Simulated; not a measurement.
# NiSi15C16, PBE +U: a self-consistent calculation at fixed positions

Program: an electronic-structure code (development build), plane waves with its own PAW datasets. The cell is a crystal's, with a point defect. It was generated, and needn't be a real material.

## Input

Lengths are in Å, energies in eV and positions fractional. Keys for the starting density, mixing and convergence are left out.

```yaml
crystal:
  lattice:
    - [6.13841421, 0.0, 0.0]
    - [-3.06920711, 5.31602265, 0.0]
    - [0.0, 0.0, 9.91353896]
  atoms:
    - { symbol: Ni, position: [0.166666667, 0.833333333, 0.0], spin: 2.0 }
    - { symbol: Si, position: [0.166666667, 0.833333333, 0.5] }
    - { symbol: Si, position: [0.166666667, 0.333333333, 0.0] }
    - { symbol: Si, position: [0.166666667, 0.333333333, 0.5] }
    - { symbol: Si, position: [0.666666667, 0.833333333, 0.0] }
    - { symbol: Si, position: [0.666666667, 0.833333333, 0.5] }
    - { symbol: Si, position: [0.666666667, 0.333333333, 0.0] }
    - { symbol: Si, position: [0.666666667, 0.333333333, 0.5] }
    - { symbol: Si, position: [0.333333333, 0.666666667, 0.25] }
    - { symbol: Si, position: [0.333333333, 0.666666667, 0.75] }
    - { symbol: Si, position: [0.333333333, 0.166666667, 0.25] }
    - { symbol: Si, position: [0.333333333, 0.166666667, 0.75] }
    - { symbol: Si, position: [0.833333333, 0.666666667, 0.25] }
    - { symbol: Si, position: [0.833333333, 0.666666667, 0.75] }
    - { symbol: Si, position: [0.833333333, 0.166666667, 0.25] }
    - { symbol: Si, position: [0.833333333, 0.166666667, 0.75] }
    - { symbol: C, position: [0.166666667, 0.833333333, 0.1895] }
    - { symbol: C, position: [0.166666667, 0.833333333, 0.6895] }
    - { symbol: C, position: [0.166666667, 0.333333333, 0.1895] }
    - { symbol: C, position: [0.166666667, 0.333333333, 0.6895] }
    - { symbol: C, position: [0.666666667, 0.833333333, 0.1895] }
    - { symbol: C, position: [0.666666667, 0.833333333, 0.6895] }
    - { symbol: C, position: [0.666666667, 0.333333333, 0.1895] }
    - { symbol: C, position: [0.666666667, 0.333333333, 0.6895] }
    - { symbol: C, position: [0.333333333, 0.666666667, 0.4395] }
    - { symbol: C, position: [0.333333333, 0.666666667, 0.9395] }
    - { symbol: C, position: [0.333333333, 0.166666667, 0.4395] }
    - { symbol: C, position: [0.333333333, 0.166666667, 0.9395] }
    - { symbol: C, position: [0.833333333, 0.666666667, 0.4395] }
    - { symbol: C, position: [0.833333333, 0.666666667, 0.9395] }
    - { symbol: C, position: [0.833333333, 0.166666667, 0.4395] }
    - { symbol: C, position: [0.833333333, 0.166666667, 0.9395] }
kpoints:
  mp_grid: { grid: [4, 4, 2], shift: [0.0, 0.0, 0.0] }
magnetization:
  spin_polarized: true
scf:
  occupations: { method: fermi_dirac, width: 0.0764 }
hamiltonian:
  pseudopotentials: { kind: paw }
  xc: pbe
  hubbard:
    projectors: all-electron-ortho-atomic
    sites: [{ species: Ni, l: d, u_eff: 3.47 }]
basis:
  ecutwfc: 420
total_charge: -2
```

## Result

- Free energy: -19369.0316 eV per cell, -605.2822 eV per atom (its zero depends on the PAW datasets)
- Energy extrapolated to zero smearing: -19369.0008 eV per cell
- Valence electrons: 144
- k-points at the start of the run: 8
- Spin: collinear
- Total spin moment of the cell: about 1.6 μB

Electrons near each atom are the smooth valence density's integral over a sphere (radii in Å: Ni 1.38, Si 1.40, C 1.06). The spheres may overlap, only waves up to 11 Å⁻¹ are summed, and the values aren't ionic charges. The spin moments are the program's own, from other spheres that don't overlap.

| Atom | Electrons | Spin moment, μB |
|---|---|---|
| Ni 1 | 18.86 | 0.86 |
| Si 2 | 4.69 | 0.00 |
| Si 3 | 4.68 | 0.00 |
| Si 4 | 4.69 | 0.00 |
| Si 5 | 4.68 | 0.00 |
| Si 6 | 4.69 | 0.00 |
| Si 7 | 4.68 | 0.00 |
| Si 8 | 4.69 | 0.00 |
| Si 9 | 4.69 | 0.00 |
| Si 10 | 4.68 | 0.01 |
| Si 11 | 4.69 | 0.00 |
| Si 12 | 4.68 | 0.01 |
| Si 13 | 4.69 | 0.00 |
| Si 14 | 4.68 | 0.01 |
| Si 15 | 4.67 | 0.00 |
| Si 16 | 4.67 | 0.00 |
| C 17 | 4.27 | 0.04 |
| C 18 | 4.33 | 0.01 |
| C 19 | 4.33 | 0.00 |
| C 20 | 4.33 | 0.01 |
| C 21 | 4.33 | 0.00 |
| C 22 | 4.33 | 0.01 |
| C 23 | 4.33 | 0.00 |
| C 24 | 4.33 | 0.01 |
| C 25 | 4.34 | 0.01 |
| C 26 | 4.26 | 0.06 |
| C 27 | 4.34 | 0.01 |
| C 28 | 4.26 | 0.06 |
| C 29 | 4.34 | 0.01 |
| C 30 | 4.26 | 0.06 |
| C 31 | 4.34 | 0.00 |
| C 32 | 4.33 | 0.00 |

Eigenvalues of the Hubbard occupation matrices (spin up; spin down):

- Ni 1 3d: 0.92 0.92 0.96 0.98 0.98; 0.34 0.79 0.79 0.97 0.97

Long-wave Fourier components of the smooth valence density, as its integral over the cell times exp(-iG·r), in electrons:

| h k l | d, Å | Re | Im |
|---|---|---|---|
| 0 0 1 | 9.914 | 14.2 | 0.00 |
| 0 1 0 | 5.316 | 6.82 | 12.0 |
| 1 0 0 | 5.316 | 6.82 | -12.0 |
| 1 -1 0 | 5.316 | -6.82 | -12.0 |
| 0 0 2 | 4.957 | 13.8 | 0.10 |
| 0 1 1 | 4.685 | 6.80 | 11.7 |
| 0 1 -1 | 4.685 | 6.70 | 11.9 |
| 1 0 1 | 4.685 | 6.70 | -11.9 |
| 1 0 -1 | 4.685 | 6.80 | -11.7 |
| 1 -1 1 | 4.685 | -6.80 | -11.7 |
| 1 -1 -1 | 4.685 | -6.70 | -11.9 |
| 0 1 2 | 3.625 | 6.53 | 11.2 |
| 0 1 -2 | 3.625 | 6.50 | 11.4 |
| 1 0 2 | 3.625 | 6.50 | -11.4 |

This state isn't known to be the ground state.
